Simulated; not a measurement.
# LaB6CsP3Zn4, PBE: a self-consistent calculation at fixed positions

Program: an electronic-structure code (development build), plane waves with its own PAW datasets. The cell is a stack of two films. It was generated, and needn't be a real material.

## Input

Lengths are in Å, energies in eV and positions fractional. Keys for the starting density, mixing and convergence are left out.

```yaml
crystal:
  lattice:
    - [4.202281, 0.056544, -0.054093]
    - [0.056544, 4.195079, -0.034163]
    - [-0.203169, -0.128314, 15.255698]
  atoms:
    - { symbol: La, position: [0.396144, 0.810404, 0.095875] }
    - { symbol: B, position: [0.891608, 0.328956, 0.145911] }
    - { symbol: B, position: [0.527507, 0.356984, 0.229383] }
    - { symbol: B, position: [0.931123, 0.3067, 0.047248] }
    - { symbol: B, position: [0.189218, 0.322229, 0.222813] }
    - { symbol: B, position: [0.881081, 0.066421, 0.237812] }
    - { symbol: B, position: [0.869349, 0.633835, 0.233502] }
    - { symbol: Cs, position: [0.815908, 0.244737, 0.685679] }
    - { symbol: P, position: [0.237136, 0.817078, 0.530451] }
    - { symbol: P, position: [0.240632, 0.75136, 0.835571] }
    - { symbol: P, position: [0.723292, 0.265297, 0.353222] }
    - { symbol: Zn, position: [0.818425, 0.809712, 0.45809] }
    - { symbol: Zn, position: [0.267993, 0.296965, 0.458805] }
    - { symbol: Zn, position: [0.759905, 0.765346, 0.915225] }
    - { symbol: Zn, position: [0.268737, 0.274511, 0.90761] }
kpoints:
  mp_grid: { grid: [4, 4, 2], shift: [0.0, 0.5, 0.5] }
magnetization:
  spin_polarized: false
scf:
  occupations: { method: gaussian, width: 0.0529 }
  lower_state_search: "off"
hamiltonian:
  pseudopotentials: { kind: paw }
  xc: pbe
basis:
  ecutwfc: 420
```

## Result

- Free energy: -28398.6304 eV per cell, -1893.2420 eV per atom (its zero depends on the PAW datasets)
- Energy extrapolated to zero smearing: -28398.6280 eV per cell
- Valence electrons: 101
- k-points at the start of the run: 16
- Spin: not polarised

Electrons near each atom are the smooth valence density's integral over a sphere (radii in Å: La 1.40, B 1.15, Cs 1.40, P 1.39, Zn 1.40). The spheres may overlap, only waves up to 11 Å⁻¹ are summed, and the values aren't ionic charges.

| Atom | Electrons |
|---|---|
| La 1 | 8.17 |
| B 2 | 3.55 |
| B 3 | 3.45 |
| B 4 | 2.77 |
| B 5 | 3.63 |
| B 6 | 3.24 |
| B 7 | 2.95 |
| Cs 8 | 6.69 |
| P 9 | 4.79 |
| P 10 | 4.58 |
| P 11 | 4.65 |
| Zn 12 | 11.48 |
| Zn 13 | 11.35 |
| Zn 14 | 11.20 |
| Zn 15 | 11.27 |

Long-wave Fourier components of the smooth valence density, as its integral over the cell times exp(-iG·r), in electrons:

| h k l | d, Å | Re | Im |
|---|---|---|---|
| 0 0 1 | 15.250 | 3.33 | -5.27 |
| 0 0 2 | 7.625 | 19.5 | 17.1 |
| 0 0 3 | 5.083 | -20.1 | 3.44 |
| 1 0 0 | 4.200 | 4.49 | -0.01 |
| 0 1 0 | 4.194 | 0.33 | -2.86 |
| 1 0 -1 | 4.076 | -6.91 | -2.98 |
| 0 1 -1 | 4.060 | 0.12 | 2.88 |
| 0 1 1 | 4.027 | -4.03 | 5.52 |
| 1 0 1 | 4.023 | -3.08 | -1.61 |
| 0 0 4 | 3.813 | -2.45 | 28.8 |
| 1 0 -2 | 3.720 | -1.30 | -7.24 |
| 0 1 -2 | 3.700 | 3.40 | 9.19 |
| 0 1 2 | 3.650 | 2.94 | 7.07 |
| 1 0 2 | 3.639 | 0.39 | -5.36 |

This state isn't known to be the ground state.
